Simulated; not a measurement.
# Se4Tl2Fe2, r2SCAN with spin-orbit coupling: a self-consistent calculation at fixed positions

Program: an electronic-structure code (development build), plane waves with its own PAW datasets. The cell is strained, with displaced atoms. It was generated, and needn't be a real material.

## Input

Lengths are in Å, energies in eV and positions fractional. Keys for the starting density, mixing and convergence are left out.

```yaml
crystal:
  lattice:
    - [0.039125, 5.496444, 0.000563]
    - [6.052521, -2.705558, -0.00294]
    - [3.407004, 0.023276, -6.279454]
  atoms:
    - { symbol: Se, position: [0.517879, 0.078067, 0.696395] }
    - { symbol: Se, position: [0.433181, 0.917295, 0.298801] }
    - { symbol: Tl, position: [0.181044, 0.363045, 0.383258] }
    - { symbol: Tl, position: [0.845033, 0.662346, 0.623783] }
    - { symbol: Fe, position: [0.25633, 0.015351, 0.991707], spin: 4, spin_axis: [0.47689, 0.00326, -0.87896] }
    - { symbol: Fe, position: [0.760788, 0.008627, 0.024131], spin: -4, spin_axis: [0.47689, 0.00326, -0.87896] }
    - { symbol: Se, position: [0.150245, 0.339344, 0.898898] }
    - { symbol: Se, position: [0.816688, 0.659405, 0.058356] }
kpoints:
  mp_grid: { grid: [4, 4, 3], shift: [0.5, 0.0, 0.0] }
magnetization:
  noncollinear: true
  spin_orbit: true
scf:
  occupations: { method: fermi_dirac }
hamiltonian:
  pseudopotentials: { kind: paw_fr }
  xc: r2scan
basis:
  ecutwfc: 500
```

## Result

- Free energy: -53723.0636 eV per cell, -6715.3830 eV per atom (its zero depends on the PAW datasets)
- Energy extrapolated to zero smearing: -53723.0598 eV per cell
- Valence electrons: 122
- k-points at the start of the run: 48
- Spin: spinor wavefunctions
- Total spin moment of the cell: about (0.0, 0.0, 0.0) μB

Electrons near each atom are the smooth valence density's integral over a sphere (radii in Å: Se 1.40, Tl 1.40, Fe 1.40). The spheres may overlap, only waves up to 11 Å⁻¹ are summed, and the values aren't ionic charges. The spin moments are the program's own, under a smooth weight round each atom that overlaps its neighbours', so an atom can show some of a neighbour's spin and they needn't add up to the total.

| Atom | Electrons | Spin moment (x, y, z), μB |
|---|---|---|
| Se 1 | 15.00 | 0.03, 0.00, -0.05 |
| Se 2 | 15.12 | 0.00, 0.00, 0.00 |
| Tl 3 | 11.13 | 0.00, 0.00, 0.00 |
| Tl 4 | 11.16 | 0.00, 0.00, 0.00 |
| Fe 5 | 15.67 | 1.49, 0.01, -2.74 |
| Fe 6 | 15.69 | -1.49, -0.01, 2.74 |
| Se 7 | 15.28 | -0.02, 0.00, 0.04 |
| Se 8 | 15.05 | -0.01, 0.00, 0.02 |

Long-wave Fourier components of the smooth valence density, as the integral over the cell of the density times exp(-iG·r), in electrons:

| h k l | d, Å | Re | Im |
|---|---|---|---|
| 0 0 1 | 6.278 | 29.0 | 2.18 |
| 0 1 1 | 5.590 | 28.9 | -3.29 |
| 0 1 0 | 5.335 | 25.5 | -0.85 |
| 1 0 0 | 4.911 | -2.37 | -3.41 |
| 1 -1 0 | 4.861 | -4.53 | -2.43 |
| 1 0 1 | 4.360 | 8.66 | 7.03 |
| 1 -1 -1 | 4.326 | 5.08 | -0.94 |
| 0 1 2 | 3.544 | 22.1 | -4.06 |
| 1 0 -1 | 3.512 | 15.3 | 1.56 |
| 1 -1 1 | 3.493 | 20.6 | 1.70 |
| 0 1 -1 | 3.352 | 1.55 | 1.15 |
| 1 1 1 | 3.270 | -15.8 | -9.36 |
| 1 -2 -1 | 3.227 | -18.6 | 0.84 |
| 0 0 2 | 3.139 | 17.1 | 0.41 |

This state isn't known to be the ground state.
